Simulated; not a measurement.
# Ge2Mn2P4, a composed functional: a self-consistent calculation at fixed positions

Program: an electronic-structure code (development build), plane waves with its own PAW datasets. The cell is a known structure type with other elements put in, at an estimated volume. It was generated, and needn't be a real material.

## Input

Lengths are in Å, energies in eV and positions fractional. Keys for the starting density, mixing and convergence are left out.

```yaml
crystal:
  lattice:
    - [0.0, 5.48556, 0.0]
    - [5.48556, 0.0, 0.0]
    - [2.74278, 2.74278, -5.405185]
  atoms:
    - { symbol: Ge, position: [0.5, 0.5, 0.0] }
    - { symbol: Ge, position: [0.25, 0.75, 0.5] }
    - { symbol: Mn, position: [0.0, 0.0, 0.0] }
    - { symbol: Mn, position: [0.75, 0.25, 0.5] }
    - { symbol: P, position: [0.375, 0.389, 0.75] }
    - { symbol: P, position: [0.611, 0.125, 0.25] }
    - { symbol: P, position: [0.875, 0.861, 0.75] }
    - { symbol: P, position: [0.139, 0.625, 0.25] }
kpoints:
  mp_grid: { grid: [4, 4, 4], shift: [0.0, 0.0, 0.5] }
magnetization:
  spin_polarized: false
scf:
  occupations: { method: fermi_dirac }
  lower_state_search: "off"
hamiltonian:
  pseudopotentials: { kind: paw }
  xc: { exchange: r2scan, correlation: pbesol }
basis:
  ecutwfc: 500
```

## Result

- Free energy: -19477.0112 eV per cell, -2434.6264 eV per atom (its zero depends on the PAW datasets)
- Energy extrapolated to zero smearing: -19476.8856 eV per cell
- Valence electrons: 78
- k-points at the start of the run: 11
- Spin: not polarised

Electrons near each atom are the smooth valence density's integral over a sphere (radii in Å: Ge 1.40, Mn 1.40, P 1.39). The spheres may overlap, only waves up to 11 Å⁻¹ are summed, and the values aren't ionic charges.

| Atom | Electrons |
|---|---|
| Ge 1 | 13.28 |
| Ge 2 | 13.28 |
| Mn 3 | 14.40 |
| Mn 4 | 14.40 |
| P 5 | 4.71 |
| P 6 | 4.71 |
| P 7 | 4.71 |
| P 8 | 4.71 |

Long-wave Fourier components of the smooth valence density, as its integral over the cell times exp(-iG·r), in electrons:

| h k l | d, Å | Re | Im |
|---|---|---|---|
| 0 1 0 | 4.892 | 0.64 | -0.64 |
| 0 1 1 | 4.892 | 0.64 | 0.64 |
| 1 0 0 | 4.892 | 0.64 | 0.64 |
| 1 0 1 | 4.892 | 0.64 | -0.64 |
| 1 1 0 | 3.151 | 41.1 | 8.01 |
| 1 1 2 | 3.151 | 41.1 | -8.01 |
| 1 -1 1 | 3.151 | 41.1 | 8.01 |
| 1 -1 -1 | 3.151 | 41.1 | -8.01 |
| 0 1 2 | 3.012 | 1.02 | -1.02 |
| 0 1 -1 | 3.012 | 1.02 | 1.02 |
| 1 0 2 | 3.012 | 1.02 | 1.02 |
| 1 0 -1 | 3.012 | 1.02 | -1.02 |
| 0 2 1 | 2.743 | 32.3 | 0.00 |
| 2 0 1 | 2.743 | 32.3 | 0.00 |

This state isn't known to be the ground state.
